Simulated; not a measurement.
# Ge3Pd3Mn3, r2SCAN: a self-consistent calculation at fixed positions

Program: an electronic-structure code (development build), plane waves with its own PAW datasets. The cell is disordered. It was generated, and needn't be a real material.

## Input

Lengths are in Å, energies in eV and positions fractional. Keys for the starting density, mixing and convergence are left out.

```yaml
crystal:
  lattice:
    - [5.626225, 0.528198, -0.237177]
    - [-0.182106, 5.784853, 0.66022]
    - [0.365285, -0.127231, 4.741258]
  atoms:
    - { symbol: Ge, position: [0.10969, 0.301056, 0.263492] }
    - { symbol: Ge, position: [0.540752, 0.538512, 0.413241] }
    - { symbol: Ge, position: [0.777493, 0.182807, 0.562028] }
    - { symbol: Pd, position: [0.294521, 0.298729, 0.772374] }
    - { symbol: Pd, position: [0.393968, 0.960705, 0.432505] }
    - { symbol: Pd, position: [0.133298, 0.881793, 0.946922] }
    - { symbol: Mn, position: [0.954446, 0.610472, 0.584639] }
    - { symbol: Mn, position: [0.598968, 0.75466, 0.925834] }
    - { symbol: Mn, position: [0.687756, 0.181281, 0.063855] }
kpoints:
  mp_grid: { grid: [3, 3, 4], shift: [0.5, 0.5, 0.5] }
magnetization:
  spin_polarized: false
scf:
  occupations: { method: gaussian, width: 0.0559 }
  lower_state_search: "off"
hamiltonian:
  pseudopotentials: { kind: paw }
  xc: r2scan
basis:
  ecutwfc: 500
```

## Result

- Free energy: -45570.1854 eV per cell, -5063.3539 eV per atom (its zero depends on the PAW datasets)
- Energy extrapolated to zero smearing: -45570.1755 eV per cell
- Valence electrons: 141
- k-points at the start of the run: 18
- Spin: not polarised

Electrons near each atom are the smooth valence density's integral over a sphere (radii in Å: Ge 1.40, Pd 1.40, Mn 1.40). The spheres may overlap, only waves up to 11 Å⁻¹ are summed, and the values aren't ionic charges.

| Atom | Electrons |
|---|---|
| Ge 1 | 13.03 |
| Ge 2 | 13.07 |
| Ge 3 | 13.17 |
| Pd 4 | 17.42 |
| Pd 5 | 17.37 |
| Pd 6 | 17.14 |
| Mn 7 | 14.20 |
| Mn 8 | 14.14 |
| Mn 9 | 14.37 |

Long-wave Fourier components of the smooth valence density, as its integral over the cell times exp(-iG·r), in electrons:

| h k l | d, Å | Re | Im |
|---|---|---|---|
| 0 1 0 | 5.796 | 7.17 | -10.8 |
| 1 0 0 | 5.645 | -9.63 | -5.31 |
| 0 0 1 | 4.738 | -7.14 | 7.42 |
| 1 1 0 | 4.159 | -5.38 | -9.27 |
| 1 -1 0 | 3.938 | -5.06 | -2.34 |
| 0 1 1 | 3.826 | 7.56 | 3.87 |
| 1 0 1 | 3.679 | 4.67 | 2.47 |
| 1 0 -1 | 3.581 | -0.74 | -6.64 |
| 0 1 -1 | 3.529 | 21.3 | 7.55 |
| 1 1 1 | 3.256 | -3.63 | 0.72 |
| 1 -1 -1 | 3.085 | 1.61 | -5.13 |
| 1 1 -1 | 3.010 | 23.7 | 12.7 |
| 1 -1 1 | 2.975 | 19.7 | 11.3 |
| 0 2 0 | 2.898 | -18.5 | 0.25 |

This state isn't known to be the ground state.
